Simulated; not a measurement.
# O2N2Cu2, PBE0: a self-consistent calculation at fixed positions

Program: an electronic-structure code (development build), plane waves with its own PAW datasets. The cell is a known structure type with other elements put in, at an estimated volume. It was generated, and needn't be a real material.

## Input

Lengths are in Å, energies in eV and positions fractional. Keys for the starting density, mixing and convergence are left out.

```yaml
crystal:
  lattice:
    - [3.16156209, 0.0, 0.0]
    - [0.0, 2.80665906, 0.0]
    - [0.0, 0.0, 6.718111]
  atoms:
    - { symbol: O, position: [0.75, 0.75, 0.9446] }
    - { symbol: O, position: [0.25, 0.25, 0.0554] }
    - { symbol: "N", position: [0.25, 0.25, 0.66804] }
    - { symbol: "N", position: [0.75, 0.75, 0.33196] }
    - { symbol: Cu, position: [0.25, 0.75, 0.88068], spin: 1.0 }
    - { symbol: Cu, position: [0.75, 0.25, 0.11932], spin: -1.0 }
kpoints:
  mp_grid: { grid: [6, 6, 3], shift: [0, 0, 0] }
magnetization:
  spin_polarized: true
scf:
  occupations: { method: gaussian, width: 0.2046 }
hamiltonian:
  pseudopotentials: { kind: paw }
  xc: pbe0
basis:
  ecutwfc: 420
```

## Result

- Free energy: -15133.0092 eV per cell, -2522.1682 eV per atom (its zero depends on the PAW datasets)
- Energy extrapolated to zero smearing: -15133.0092 eV per cell
- Valence electrons: 60
- k-points at the start of the run: 32
- Spin: collinear
- Total spin moment of the cell: about 0.0 μB

Electrons near each atom are the smooth valence density's integral over a sphere (radii in Å: O 0.95, N 1.02, Cu 1.40). The spheres may overlap, only waves up to 11 Å⁻¹ are summed, and the values aren't ionic charges. The spin moments are the program's own, from other spheres that don't overlap.

| Atom | Electrons | Spin moment, μB |
|---|---|---|
| O 1 | 6.20 | 0.01 |
| O 2 | 6.20 | -0.01 |
| N 3 | 4.34 | 1.68 |
| N 4 | 4.34 | -1.68 |
| Cu 5 | 21.78 | -0.17 |
| Cu 6 | 21.78 | 0.17 |

Long-wave Fourier components of the smooth valence density, as its integral over the cell times exp(-iG·r), in electrons:

| h k l | d, Å | Re | Im |
|---|---|---|---|
| 0 0 1 | 6.718 | 32.1 | 0.00 |
| 0 0 2 | 3.359 | 5.84 | 0.00 |
| 1 0 1 | 2.861 | 21.8 | 0.00 |
| 1 0 -1 | 2.861 | -21.8 | 0.00 |
| 0 1 1 | 2.590 | -16.2 | 0.00 |
| 0 1 -1 | 2.590 | 16.2 | 0.00 |
| 1 0 2 | 2.302 | 16.2 | 0.00 |
| 1 0 -2 | 2.302 | -16.2 | 0.00 |
| 0 0 3 | 2.239 | -7.23 | 0.00 |
| 0 1 2 | 2.154 | -31.9 | 0.00 |
| 0 1 -2 | 2.154 | 31.9 | 0.00 |
| 1 1 0 | 2.099 | 12.7 | 0.00 |
| 1 -1 0 | 2.099 | -12.7 | 0.00 |
| 1 1 1 | 2.003 | 12.7 | 0.00 |

This state isn't known to be the ground state.
